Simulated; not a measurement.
# B8Os6Sc2, a composed functional: a self-consistent calculation at fixed positions

Program: an electronic-structure code (development build), plane waves with its own PAW datasets. The cell is strained, with displaced atoms. It was generated, and needn't be a real material.

## Input

Lengths are in Å, energies in eV and positions fractional. Keys for the starting density, mixing and convergence are left out.

```yaml
crystal:
  lattice:
    - [3.04594, -0.020527, 0.007173]
    - [1.564009, -5.886419, 0.016283]
    - [-0.023874, 0.021134, -9.921203]
  atoms:
    - { symbol: B, position: [0.689394, 0.700233, 0.75705] }
    - { symbol: B, position: [0.363403, 0.279963, 0.2691] }
    - { symbol: Os, position: [0.218579, 0.588931, 0.386784] }
    - { symbol: Os, position: [0.914236, 0.386999, 0.892676] }
    - { symbol: Os, position: [0.79662, 0.42325, 0.592865] }
    - { symbol: Os, position: [0.190637, 0.595892, 0.10401] }
    - { symbol: B, position: [0.404896, 0.241622, 0.747086] }
    - { symbol: B, position: [0.664487, 0.722472, 0.247894] }
    - { symbol: Sc, position: [0.531084, 0.981778, 0.017513] }
    - { symbol: Sc, position: [0.462057, 0.018986, 0.466288] }
    - { symbol: B, position: [0.163228, 0.652013, 0.886002] }
    - { symbol: B, position: [0.822557, 0.287545, 0.403855] }
    - { symbol: B, position: [0.782646, 0.294132, 0.102541] }
    - { symbol: B, position: [0.164864, 0.657545, 0.614977] }
    - { symbol: Os, position: [0.045929, 0.964313, 0.738885] }
    - { symbol: Os, position: [0.925303, 0.033755, 0.236671] }
kpoints:
  mp_grid: { grid: [6, 3, 2], shift: [0.5, 0.0, 0.0] }
magnetization:
  spin_polarized: false
scf:
  occupations: { method: cold, width: 0.0603 }
  lower_state_search: "off"
hamiltonian:
  pseudopotentials: { kind: paw }
  xc:
    exchange: { pbe: { weight: 1.0, kappa: 0.511, mu: 0.1987 } }
    correlation: lda
basis:
  ecutwfc: 420
```

## Result

- Free energy: -74141.9681 eV per cell, -4633.8730 eV per atom (its zero depends on the PAW datasets)
- Energy extrapolated to zero smearing: -74141.9671 eV per cell
- Valence electrons: 142
- k-points at the start of the run: 18
- Spin: not polarised

Electrons near each atom are the smooth valence density's integral over a sphere (radii in Å: B 1.15, Os 1.40, Sc 1.40). The spheres may overlap, only waves up to 11 Å⁻¹ are summed, and the values aren't ionic charges.

| Atom | Electrons |
|---|---|
| B 1 | 3.20 |
| B 2 | 3.34 |
| Os 3 | 15.27 |
| Os 4 | 15.33 |
| Os 5 | 15.41 |
| Os 6 | 15.24 |
| B 7 | 3.07 |
| B 8 | 3.23 |
| Sc 9 | 9.89 |
| Sc 10 | 9.91 |
| B 11 | 3.30 |
| B 12 | 3.38 |
| B 13 | 3.18 |
| B 14 | 3.33 |
| Os 15 | 15.21 |
| Os 16 | 15.62 |

Long-wave Fourier components of the smooth valence density, as its integral over the cell times exp(-iG·r), in electrons:

| h k l | d, Å | Re | Im |
|---|---|---|---|
| 0 0 1 | 9.921 | -0.15 | -4.15 |
| 0 1 0 | 5.876 | -5.61 | -0.91 |
| 0 1 -1 | 5.065 | -4.89 | 3.47 |
| 0 1 1 | 5.046 | 8.79 | -1.26 |
| 0 0 2 | 4.960 | -2.69 | -0.72 |
| 0 1 -2 | 3.798 | -19.6 | -0.33 |
| 0 1 2 | 3.783 | -12.7 | -3.55 |
| 0 0 3 | 3.307 | -0.26 | -5.78 |
| 1 1 0 | 2.958 | 9.02 | 2.72 |
| 1 0 0 | 2.938 | 18.9 | -1.77 |
| 0 2 0 | 2.938 | 33.5 | -2.31 |
| 0 1 -3 | 2.887 | -15.8 | 11.2 |
| 0 1 3 | 2.877 | 17.4 | -3.14 |
| 1 1 -1 | 2.839 | -24.6 | 5.15 |

This state isn't known to be the ground state.
